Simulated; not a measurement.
# RbCd4P3, r2SCAN: a self-consistent calculation at fixed positions

Program: an electronic-structure code (development build), plane waves with its own PAW datasets. The cell is a known structure type with other elements put in, at an estimated volume, with no exact symmetry. It was generated, and needn't be a real material.

## Input

Lengths are in Å, energies in eV and positions fractional. Keys for the starting density, mixing and convergence are left out.

```yaml
crystal:
  lattice:
    - [4.44886689, -0.00213363, 0.00872023]
    - [-0.00213363, 4.43303422, -0.00085285]
    - [0.02163002, -0.00211647, 10.99150854]
  atoms:
    - { symbol: Rb, position: [0.998076, 0.948097, 0.513887] }
    - { symbol: Cd, position: [0.050846, 0.603082, 0.152027] }
    - { symbol: Cd, position: [0.511147, 0.001939, 0.159186] }
    - { symbol: Cd, position: [0.9962, 0.456088, 0.845794] }
    - { symbol: Cd, position: [0.517195, 0.966929, 0.843833] }
    - { symbol: P, position: [0.432804, 0.506513, 0.325486] }
    - { symbol: P, position: [0.505226, 0.540623, 0.71987] }
    - { symbol: P, position: [0.027972, 0.037498, 0.00307] }
kpoints:
  mp_grid: { grid: [4, 4, 2], shift: [0.5, 0.0, 0.5] }
magnetization:
  spin_polarized: false
scf:
  occupations: { method: cold, width: 0.014 }
  lower_state_search: "off"
hamiltonian:
  pseudopotentials: { kind: paw }
  xc: r2scan
basis:
  ecutwfc: 500
```

## Result

- Free energy: -38628.9483 eV per cell, -4828.6185 eV per atom (its zero depends on the PAW datasets)
- Energy extrapolated to zero smearing: -38628.9483 eV per cell
- Valence electrons: 104
- k-points at the start of the run: 16
- Spin: not polarised

Electrons near each atom are the smooth valence density's integral over a sphere (radii in Å: Rb 1.40, Cd 1.40, P 1.39). The spheres may overlap, only waves up to 11 Å⁻¹ are summed, and the values aren't ionic charges.

| Atom | Electrons |
|---|---|
| Rb 1 | 7.44 |
| Cd 2 | 18.76 |
| Cd 3 | 18.67 |
| Cd 4 | 18.77 |
| Cd 5 | 18.82 |
| P 6 | 4.20 |
| P 7 | 4.51 |
| P 8 | 4.52 |

Long-wave Fourier components of the smooth valence density, as its integral over the cell times exp(-iG·r), in electrons:

| h k l | d, Å | Re | Im |
|---|---|---|---|
| 0 0 1 | 10.991 | 36.5 | 0.96 |
| 0 0 2 | 5.496 | -21.4 | 0.53 |
| 1 0 0 | 4.449 | 2.19 | -3.56 |
| 0 1 0 | 4.433 | 5.91 | 10.8 |
| 1 0 1 | 4.130 | -6.65 | -0.29 |
| 1 0 -1 | 4.118 | 5.55 | -2.06 |
| 0 1 -1 | 4.112 | -6.94 | 4.56 |
| 0 1 1 | 4.111 | 8.40 | -0.45 |
| 0 0 3 | 3.664 | -57.3 | -0.31 |
| 1 0 2 | 3.465 | 8.02 | -0.87 |
| 1 0 -2 | 3.451 | 16.8 | 1.88 |
| 0 1 -2 | 3.451 | -1.70 | 1.95 |
| 0 1 2 | 3.450 | 17.2 | -6.36 |
| 1 -1 0 | 3.142 | -43.7 | 4.19 |

This state isn't known to be the ground state.
